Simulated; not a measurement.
# P2Te2Cl2, PBE: a self-consistent calculation at fixed positions

Program: an electronic-structure code (development build), plane waves with its own PAW datasets. The cell is a known structure type with other elements put in, at an estimated volume. It was generated, and needn't be a real material.

## Input

Lengths are in Å, energies in eV and positions fractional. Keys for the starting density, mixing and convergence are left out.

```yaml
crystal:
  lattice:
    - [4.368566, 0.0, 0.0]
    - [0.0, 4.368566, 0.0]
    - [0.0, 0.0, 8.917795]
  atoms:
    - { symbol: P, position: [0.0, 0.5, 0.15] }
    - { symbol: P, position: [0.5, 0.0, 0.85] }
    - { symbol: Te, position: [0.0, 0.5, 0.655] }
    - { symbol: Te, position: [0.5, 0.0, 0.345] }
    - { symbol: Cl, position: [0.0, 0.0, 0.0] }
    - { symbol: Cl, position: [0.5, 0.5, 0.0] }
kpoints:
  mp_grid: { grid: [4, 4, 2], shift: [0.5, 0.5, 0.5] }
magnetization:
  spin_polarized: false
scf:
  occupations: { method: cold, width: 0.0841 }
  lower_state_search: "off"
hamiltonian:
  pseudopotentials: { kind: paw }
  xc: pbe
basis:
  ecutwfc: 420
```

## Result

- Free energy: -17625.0616 eV per cell, -2937.5103 eV per atom (its zero depends on the PAW datasets)
- Energy extrapolated to zero smearing: -17625.0616 eV per cell
- Valence electrons: 56
- k-points at the start of the run: 3
- Spin: not polarised

Electrons near each atom are the smooth valence density's integral over a sphere (radii in Å: P 1.39, Te 1.40, Cl 1.28). The spheres may overlap, only waves up to 11 Å⁻¹ are summed, and the values aren't ionic charges.

| Atom | Electrons |
|---|---|
| P 1 | 3.85 |
| P 2 | 3.85 |
| Te 3 | 13.81 |
| Te 4 | 13.81 |
| Cl 5 | 6.18 |
| Cl 6 | 6.18 |

Long-wave Fourier components of the smooth valence density, as its integral over the cell times exp(-iG·r), in electrons:

| h k l | d, Å | Re | Im |
|---|---|---|---|
| 0 0 1 | 8.918 | 1.21 | 0.00 |
| 0 0 2 | 4.459 | -0.87 | 0.00 |
| 0 1 1 | 3.923 | 0.00 | -14.7 |
| 0 1 -1 | 3.923 | 0.00 | 14.7 |
| 1 0 1 | 3.923 | 0.00 | 14.7 |
| 1 0 -1 | 3.923 | 0.00 | -14.7 |
| 0 1 2 | 3.120 | 0.00 | 21.1 |
| 0 1 -2 | 3.120 | 0.00 | -21.1 |
| 1 0 2 | 3.120 | 0.00 | -21.1 |
| 1 0 -2 | 3.120 | 0.00 | 21.1 |
| 1 1 0 | 3.089 | -15.3 | 0.00 |
| 1 -1 0 | 3.089 | -15.3 | 0.00 |
| 0 0 3 | 2.973 | 21.8 | 0.00 |
| 1 1 1 | 2.919 | 15.1 | 0.00 |

This state isn't known to be the ground state.
